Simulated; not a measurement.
# Yb2Cs2Se6Zn2, PBE: a self-consistent calculation at fixed positions

Program: an electronic-structure code (development build), plane waves with its own PAW datasets. The cell is disordered. It was generated, and needn't be a real material.

## Input

Lengths are in Å, energies in eV and positions fractional. Keys for the starting density, mixing and convergence are left out.

```yaml
crystal:
  lattice:
    - [6.11661, 4.398079, 0.43833]
    - [-2.125541, 6.577565, -0.202601]
    - [1.10794, -1.390969, 8.019289]
  atoms:
    - { symbol: Yb, position: [0.453958, 0.463045, 0.579699] }
    - { symbol: Yb, position: [0.555852, 0.132198, 0.859531] }
    - { symbol: Cs, position: [0.066945, 0.085753, 0.000771] }
    - { symbol: Cs, position: [0.922967, 0.55948, 0.731795] }
    - { symbol: Se, position: [0.47944, 0.664296, 0.956461] }
    - { symbol: Se, position: [0.519985, 0.82468, 0.279189] }
    - { symbol: Se, position: [0.799689, 0.945343, 0.500448] }
    - { symbol: Se, position: [0.637947, 0.141115, 0.229391] }
    - { symbol: Se, position: [0.77762, 0.489891, 0.33573] }
    - { symbol: Se, position: [0.145482, 0.934472, 0.376119] }
    - { symbol: Zn, position: [0.922865, 0.725247, 0.170621] }
    - { symbol: Zn, position: [0.162073, 0.46062, 0.322176] }
kpoints:
  mp_grid: { grid: [3, 3, 3], shift: [0.0, 0.5, 0.0] }
magnetization:
  spin_polarized: false
scf:
  occupations: { method: fermi_dirac, width: 0.023 }
  lower_state_search: "off"
hamiltonian:
  pseudopotentials: { kind: paw }
  xc: pbe
basis:
  ecutwfc: 420
```

## Result

- Free energy: -78386.6076 eV per cell, -6532.2173 eV per atom (its zero depends on the PAW datasets)
- Energy extrapolated to zero smearing: -78386.6040 eV per cell
- Valence electrons: 186
- k-points at the start of the run: 14
- Spin: not polarised

Electrons near each atom are the smooth valence density's integral over a sphere (radii in Å: Yb 1.40, Cs 1.40, Se 1.40, Zn 1.40). The spheres may overlap, only waves up to 11 Å⁻¹ are summed, and the values aren't ionic charges.

| Atom | Electrons |
|---|---|
| Yb 1 | 21.95 |
| Yb 2 | 21.94 |
| Cs 3 | 6.70 |
| Cs 4 | 6.71 |
| Se 5 | 14.88 |
| Se 6 | 14.80 |
| Se 7 | 14.90 |
| Se 8 | 14.84 |
| Se 9 | 14.89 |
| Se 10 | 14.81 |
| Zn 11 | 11.04 |
| Zn 12 | 10.96 |

Long-wave Fourier components of the smooth valence density, as its integral over the cell times exp(-iG·r), in electrons:

| h k l | d, Å | Re | Im |
|---|---|---|---|
| 0 0 1 | 7.903 | -18.2 | -33.9 |
| 1 0 0 | 7.111 | -35.9 | 25.6 |
| 0 1 0 | 6.354 | 1.50 | 10.3 |
| 1 1 0 | 5.774 | 7.62 | 24.4 |
| 0 1 -1 | 5.751 | -5.93 | 5.06 |
| 1 0 1 | 5.725 | -4.29 | -22.0 |
| 1 1 -1 | 4.954 | 2.75 | -18.4 |
| 1 0 -1 | 4.935 | -18.9 | 21.6 |
| 1 1 1 | 4.417 | -28.7 | 0.40 |
| 0 1 1 | 4.415 | 31.5 | -9.20 |
| 1 -1 0 | 4.114 | -0.13 | -1.93 |
| 1 -1 1 | 4.107 | -25.1 | 11.9 |
| 0 0 2 | 3.952 | -10.4 | 32.4 |
| 0 1 -2 | 3.842 | -1.93 | -13.4 |

This state isn't known to be the ground state.
